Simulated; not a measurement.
# Ti2H4Sr2C2, PBE +U: a self-consistent calculation at fixed positions

Program: an electronic-structure code (development build), plane waves with its own PAW datasets. The cell is a stack of two films. It was generated, and needn't be a real material.

## Input

Lengths are in Å, energies in eV and positions fractional. Keys for the starting density, mixing and convergence are left out.

```yaml
crystal:
  lattice:
    - [3.571595, 0.013136, -0.002387]
    - [1.774421, -3.067454, -0.025076]
    - [-0.008602, 0.099365, 12.977856]
  atoms:
    - { symbol: Ti, position: [0.426226, 0.069846, 0.143391], spin: 1.0 }
    - { symbol: Ti, position: [0.754042, 0.409175, 0.305238], spin: 1.0 }
    - { symbol: H, position: [0.42946, 0.07303, 0.020328] }
    - { symbol: H, position: [0.761297, 0.408742, 0.185616] }
    - { symbol: H, position: [0.085577, 0.748369, 0.102304] }
    - { symbol: H, position: [0.431853, 0.070751, 0.265526] }
    - { symbol: Sr, position: [0.987953, 0.630446, 0.58489] }
    - { symbol: Sr, position: [0.312017, 0.963577, 0.888764] }
    - { symbol: C, position: [0.313616, 0.950721, 0.433132] }
    - { symbol: C, position: [0.652755, 0.302542, 0.737102] }
kpoints:
  mp_grid: { grid: [6, 6, 2], shift: [0.5, 0.0, 0.0] }
magnetization:
  spin_polarized: true
scf:
  occupations: { method: fermi_dirac }
hamiltonian:
  pseudopotentials: { kind: paw }
  xc: pbe
  hubbard:
    projectors: all-electron-ortho-atomic
    sites: [{ species: Ti, l: d, u_eff: 6.17 }]
basis:
  ecutwfc: 420
```

## Result

- Free energy: -12638.2387 eV per cell, -1263.8239 eV per atom (its zero depends on the PAW datasets)
- Energy extrapolated to zero smearing: -12638.1831 eV per cell
- Valence electrons: 56
- k-points at the start of the run: 36
- Spin: collinear
- Total spin moment of the cell: about -1.5 μB

Electrons near each atom are the smooth valence density's integral over a sphere (radii in Å: Ti 1.40, H 0.66, Sr 1.40, C 1.06). The spheres may overlap, only waves up to 11 Å⁻¹ are summed, and the values aren't ionic charges. The spin moments are the program's own, from other spheres that don't overlap.

| Atom | Electrons | Spin moment, μB |
|---|---|---|
| Ti 1 | 11.18 | -0.84 |
| Ti 2 | 10.89 | 0.78 |
| H 3 | 0.82 | -0.02 |
| H 4 | 0.82 | 0.02 |
| H 5 | 0.67 | 0.01 |
| H 6 | 0.79 | -0.05 |
| Sr 7 | 8.10 | -0.04 |
| Sr 8 | 8.21 | 0.00 |
| C 9 | 3.32 | -0.73 |
| C 10 | 3.25 | -0.05 |

Long-wave Fourier components of the smooth valence density, as its integral over the cell times exp(-iG·r), in electrons:

| h k l | d, Å | Re | Im |
|---|---|---|---|
| 0 0 1 | 12.977 | 0.53 | -9.39 |
| 0 0 2 | 6.488 | -6.74 | -2.30 |
| 0 0 3 | 4.326 | -3.86 | 6.51 |
| 0 0 4 | 3.244 | -9.86 | -3.70 |
| 1 0 0 | 3.098 | -6.73 | -0.57 |
| 1 1 0 | 3.078 | -6.63 | -9.80 |
| 0 1 0 | 3.074 | 4.28 | -4.56 |
| 1 0 1 | 3.018 | -4.57 | -1.12 |
| 1 0 -1 | 3.009 | -13.0 | -12.2 |
| 0 1 -1 | 3.001 | 17.2 | -3.12 |
| 1 1 -1 | 3.001 | 2.75 | -4.46 |
| 1 1 1 | 2.989 | -10.2 | 0.77 |
| 0 1 1 | 2.981 | 4.56 | -3.05 |
| 1 0 2 | 2.803 | 2.41 | -9.10 |

This state isn't known to be the ground state.
